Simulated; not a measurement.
# Zr2Ir4, BLYP: a self-consistent calculation at fixed positions

Program: an electronic-structure code (development build), plane waves with its own PAW datasets. The cell is disordered. It was generated, and needn't be a real material.

## Input

Lengths are in Å, energies in eV and positions fractional. Keys for the starting density, mixing and convergence are left out.

```yaml
crystal:
  lattice:
    - [4.139963, -0.031436, -0.687389]
    - [0.107835, 5.0041, -0.269296]
    - [-0.136046, 0.857552, 4.859866]
  atoms:
    - { symbol: Zr, position: [0.048551, 0.03331, 0.574515] }
    - { symbol: Zr, position: [0.136959, 0.571992, 0.360354] }
    - { symbol: Ir, position: [0.579273, 0.287834, 0.726737] }
    - { symbol: Ir, position: [0.588522, 0.85845, 0.180831] }
    - { symbol: Ir, position: [0.086353, 0.171425, 0.058349] }
    - { symbol: Ir, position: [0.611338, 0.338761, 0.210825] }
kpoints:
  mp_grid: { grid: [5, 4, 4], shift: [0.5, 0.0, 0.0] }
magnetization:
  spin_polarized: false
scf:
  occupations: { method: fermi_dirac }
  lower_state_search: "off"
hamiltonian:
  pseudopotentials: { kind: paw }
  xc: blyp
basis:
  ecutwfc: 420
```

## Result

- Free energy: -56232.2018 eV per cell, -9372.0336 eV per atom (its zero depends on the PAW datasets)
- Energy extrapolated to zero smearing: -56232.1048 eV per cell
- Valence electrons: 92
- k-points at the start of the run: 42
- Spin: not polarised

Electrons near each atom are the smooth valence density's integral over a sphere (radii in Å: Zr 1.40, Ir 1.40). The spheres may overlap, only waves up to 11 Å⁻¹ are summed, and the values aren't ionic charges.

| Atom | Electrons |
|---|---|
| Zr 1 | 10.70 |
| Zr 2 | 10.75 |
| Ir 3 | 16.54 |
| Ir 4 | 16.43 |
| Ir 5 | 16.79 |
| Ir 6 | 17.00 |

Long-wave Fourier components of the smooth valence density, as its integral over the cell times exp(-iG·r), in electrons:

| h k l | d, Å | Re | Im |
|---|---|---|---|
| 0 1 0 | 4.971 | 5.38 | -24.6 |
| 0 0 1 | 4.808 | 6.19 | -19.9 |
| 1 0 0 | 4.116 | -7.89 | 5.93 |
| 0 1 1 | 3.698 | 14.6 | -4.29 |
| 1 0 -1 | 3.478 | -6.33 | 0.02 |
| 0 1 -1 | 3.256 | -4.06 | -8.93 |
| 1 1 0 | 3.245 | 10.7 | 0.02 |
| 1 -1 0 | 3.100 | 4.11 | -2.61 |
| 1 -1 -1 | 2.922 | -6.97 | 3.02 |
| 1 0 1 | 2.865 | -1.75 | 5.17 |
| 1 1 -1 | 2.782 | -1.41 | -20.0 |
| 1 1 1 | 2.606 | -10.2 | -2.24 |
| 0 2 0 | 2.486 | -9.61 | 6.47 |
| 0 0 2 | 2.404 | -11.7 | -15.8 |

This state isn't known to be the ground state.
